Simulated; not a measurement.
# DyS, r2SCAN +U: a self-consistent calculation at fixed positions

Program: an electronic-structure code (development build), plane waves with its own PAW datasets. The cell is a known structure type with other elements put in, then strained and with its atoms displaced. It was generated, and needn't be a real material.

## Input

Lengths are in Å, energies in eV and positions fractional. Keys for the starting density, mixing and convergence are left out.

```yaml
crystal:
  lattice:
    - [0.023993, 2.7207, 2.770731]
    - [2.76868, -0.007787, 2.80251]
    - [2.757968, 2.741768, 0.002924]
  atoms:
    - { symbol: Dy, position: [0.999277, 0.982295, 0.983162] }
    - { symbol: S, position: [0.494981, 0.486893, 0.525837] }
kpoints:
  mp_grid: { grid: [6, 6, 6], shift: [0.5, 0.5, 0.5] }
magnetization:
  spin_polarized: false
scf:
  occupations: { method: fermi_dirac }
hamiltonian:
  pseudopotentials: { kind: paw }
  xc: r2scan
  hubbard: { projectors: atomic, sites: [{ species: Dy, l: f, u_eff: 6.79 }] }
basis:
  ecutwfc: 500
```

## Result

- Free energy: -11522.6308 eV per cell, -5761.3154 eV per atom (its zero depends on the PAW datasets)
- Energy extrapolated to zero smearing: -11522.6261 eV per cell
- Valence electrons: 26
- k-points at the start of the run: 108
- Spin: not polarised

Electrons near each atom are the smooth valence density's integral over a sphere (radii in Å: Dy 1.40, S 1.32). The spheres may overlap, only waves up to 11 Å⁻¹ are summed, and the values aren't ionic charges.

| Atom | Electrons |
|---|---|
| Dy 1 | 18.10 |
| S 2 | 5.57 |

Eigenvalues of the Hubbard occupation matrices (for one spin):

- Dy 1 4f: 0.00 0.01 0.98 0.98 0.99 0.99 1.00

Long-wave Fourier components of the smooth valence density, as the integral over the cell of the density times exp(-iG·r), in electrons:

| h k l | d, Å | Re | Im |
|---|---|---|---|
| 0 1 0 | 3.203 | 10.3 | 1.24 |
| 1 1 1 | 3.191 | 10.0 | 3.09 |
| 0 0 1 | 3.186 | 10.3 | 1.90 |
| 1 0 0 | 3.154 | 10.3 | -0.03 |
| 1 1 0 | 2.785 | 14.4 | 1.68 |
| 0 1 1 | 2.751 | 14.1 | 2.39 |
| 1 0 1 | 2.735 | 14.2 | 1.01 |
| 1 2 1 | 1.970 | 8.85 | 2.83 |
| 0 1 -1 | 1.962 | 9.24 | 0.23 |
| 1 0 -1 | 1.945 | 9.08 | -0.72 |
| 1 1 2 | 1.944 | 8.66 | 2.56 |
| 2 1 1 | 1.941 | 8.89 | 1.87 |
| 1 -1 0 | 1.935 | 8.96 | -0.92 |
| 1 2 0 | 1.685 | 6.54 | 1.52 |

This state isn't known to be the ground state. Spin polarisation was switched off, and a magnetic state may lie much lower.
